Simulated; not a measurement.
# Au4Yb4Mg4, r2SCAN: a self-consistent calculation at fixed positions

Program: an electronic-structure code (development build), plane waves with its own PAW datasets. The cell is strained, with displaced atoms. It was generated, and needn't be a real material.

## Input

Lengths are in Å, energies in eV and positions fractional. Keys for the starting density, mixing and convergence are left out.

```yaml
crystal:
  lattice:
    - [7.622505, -0.010416, -0.025947]
    - [-0.006153, 4.456241, -0.030751]
    - [-0.030381, -0.060952, 8.843826]
  atoms:
    - { symbol: Au, position: [0.250695, 0.251738, 0.356194] }
    - { symbol: Au, position: [0.231324, 0.767242, 0.862402] }
    - { symbol: Au, position: [0.773112, 0.271939, 0.126752] }
    - { symbol: Au, position: [0.750427, 0.76144, 0.637089] }
    - { symbol: Yb, position: [0.033175, 0.253814, 0.683455] }
    - { symbol: Yb, position: [0.443283, 0.722298, 0.167215] }
    - { symbol: Yb, position: [0.532498, 0.245661, 0.836977] }
    - { symbol: Yb, position: [0.960993, 0.733342, 0.318551] }
    - { symbol: Mg, position: [0.147192, 0.224527, 0.056652] }
    - { symbol: Mg, position: [0.355264, 0.770933, 0.552205] }
    - { symbol: Mg, position: [0.650009, 0.272188, 0.435228] }
    - { symbol: Mg, position: [0.853095, 0.74841, 0.950342] }
kpoints:
  mp_grid: { grid: [3, 4, 2], shift: [0.0, 0.5, 0.0] }
magnetization:
  spin_polarized: false
scf:
  occupations: { method: fermi_dirac }
  lower_state_search: standard
hamiltonian:
  pseudopotentials: { kind: paw }
  xc: r2scan
basis:
  ecutwfc: 500
```

## Result

- Free energy: -115591.2276 eV per cell, -9632.6023 eV per atom (its zero depends on the PAW datasets)
- Energy extrapolated to zero smearing: -115590.9954 eV per cell
- Valence electrons: 212
- k-points at the start of the run: 12
- Spin: not polarised

Electrons near each atom are the smooth valence density's integral over a sphere (radii in Å: Au 1.40, Yb 1.40, Mg 1.40). The spheres may overlap, only waves up to 11 Å⁻¹ are summed, and the values aren't ionic charges.

| Atom | Electrons |
|---|---|
| Au 1 | 17.88 |
| Au 2 | 17.90 |
| Au 3 | 17.90 |
| Au 4 | 17.85 |
| Yb 5 | 21.94 |
| Yb 6 | 21.95 |
| Yb 7 | 21.93 |
| Yb 8 | 21.95 |
| Mg 9 | 8.97 |
| Mg 10 | 8.84 |
| Mg 11 | 8.84 |
| Mg 12 | 8.94 |

Long-wave Fourier components of the smooth valence density, as its integral over the cell times exp(-iG·r), in electrons:

| h k l | d, Å | Re | Im |
|---|---|---|---|
| 0 0 1 | 8.843 | 6.02 | -0.94 |
| 1 0 0 | 7.622 | 5.34 | -2.35 |
| 1 0 -1 | 5.793 | -12.4 | -1.16 |
| 1 0 1 | 5.754 | -17.0 | -1.72 |
| 0 1 0 | 4.456 | -3.75 | -0.26 |
| 0 0 2 | 4.421 | -28.4 | 0.78 |
| 0 1 -1 | 4.002 | -12.6 | -10.4 |
| 0 1 1 | 3.957 | 12.3 | 6.57 |
| 1 -1 0 | 3.852 | -0.53 | -4.58 |
| 1 1 0 | 3.842 | 2.18 | -3.83 |
| 1 0 -2 | 3.836 | -30.5 | 6.24 |
| 1 0 2 | 3.813 | 17.2 | 1.84 |
| 2 0 0 | 3.811 | 0.48 | 7.11 |
| 1 1 -1 | 3.544 | 23.8 | 2.18 |

This state isn't known to be the ground state.
